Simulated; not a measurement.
# KBr5YCs2, BLYP +U: a self-consistent calculation at fixed positions

Program: an electronic-structure code (development build), plane waves with its own PAW datasets. The cell is a crystal's, with a point defect. It was generated, and needn't be a real material.

## Input

Lengths are in Å, energies in eV and positions fractional. Keys for the starting density, mixing and convergence are left out.

```yaml
crystal:
  lattice:
    - [0.023235, 5.731458, 5.690012]
    - [5.297278, 0.057711, 5.655537]
    - [5.521274, 5.920979, -0.166286]
  atoms:
    - { symbol: K, position: [0.505751, 0.497823, 0.494222] }
    - { symbol: Br, position: [0.756988, 0.237507, 0.247122] }
    - { symbol: Br, position: [0.24032, 0.749493, 0.253745] }
    - { symbol: Br, position: [0.246059, 0.752313, 0.752836] }
    - { symbol: Br, position: [0.760291, 0.243476, 0.753674] }
    - { symbol: Br, position: [0.754071, 0.753364, 0.247611] }
    - { symbol: "Y", position: [0.994728, 0.001824, 0.999286] }
    - { symbol: Cs, position: [0.252159, 0.24814, 0.251652] }
    - { symbol: Cs, position: [0.754069, 0.740023, 0.758245] }
kpoints:
  mp_grid: { grid: [3, 3, 3], shift: [0.5, 0.0, 0.5] }
magnetization:
  spin_polarized: false
scf:
  occupations: { method: gaussian, width: 0.1749 }
  lower_state_search: "off"
hamiltonian:
  pseudopotentials: { kind: paw }
  xc: blyp
  hubbard:
    projectors: all-electron-ortho-atomic
    sites: [{ species: "Y", l: d, u_eff: 1.83 }]
basis:
  ecutwfc: 420
```

## Result

- Free energy: -30770.7208 eV per cell, -3418.9690 eV per atom (its zero depends on the PAW datasets)
- Energy extrapolated to zero smearing: -30770.6886 eV per cell
- Valence electrons: 73
- k-points at the start of the run: 14
- Spin: not polarised

Electrons near each atom are the smooth valence density's integral over a sphere (radii in Å: K 1.40, Br 1.40, Y 1.40, Cs 1.40). The spheres may overlap, only waves up to 11 Å⁻¹ are summed, and the values aren't ionic charges.

| Atom | Electrons |
|---|---|
| K 1 | 7.98 |
| Br 2 | 6.21 |
| Br 3 | 6.13 |
| Br 4 | 6.18 |
| Br 5 | 6.14 |
| Br 6 | 6.15 |
| Y 7 | 8.81 |
| Cs 8 | 6.66 |
| Cs 9 | 6.66 |

Eigenvalues of the Hubbard occupation matrices (for one spin):

- Y 7 4d: 0.08 0.11 0.12 0.24 0.31

Long-wave Fourier components of the smooth valence density, as its integral over the cell times exp(-iG·r), in electrons:

| h k l | d, Å | Re | Im |
|---|---|---|---|
| 0 0 1 | 6.739 | 1.88 | -6.20 |
| 1 1 1 | 6.481 | 2.26 | 5.96 |
| 1 0 0 | 6.447 | 2.60 | 6.37 |
| 0 1 0 | 6.382 | 1.76 | 5.65 |
| 1 0 1 | 5.792 | 8.78 | 1.08 |
| 1 1 0 | 5.752 | 19.8 | 0.47 |
| 0 1 1 | 5.391 | 8.67 | -0.18 |
| 0 1 -1 | 4.126 | 18.3 | 0.39 |
| 2 1 1 | 4.038 | 18.0 | 0.34 |
| 1 1 2 | 4.035 | 9.30 | 0.05 |
| 1 0 -1 | 4.005 | 17.8 | 0.26 |
| 1 2 1 | 3.866 | 17.4 | 0.37 |
| 1 -1 0 | 3.863 | 9.11 | 0.03 |
| 1 0 2 | 3.545 | -0.42 | -3.63 |

This state isn't known to be the ground state.
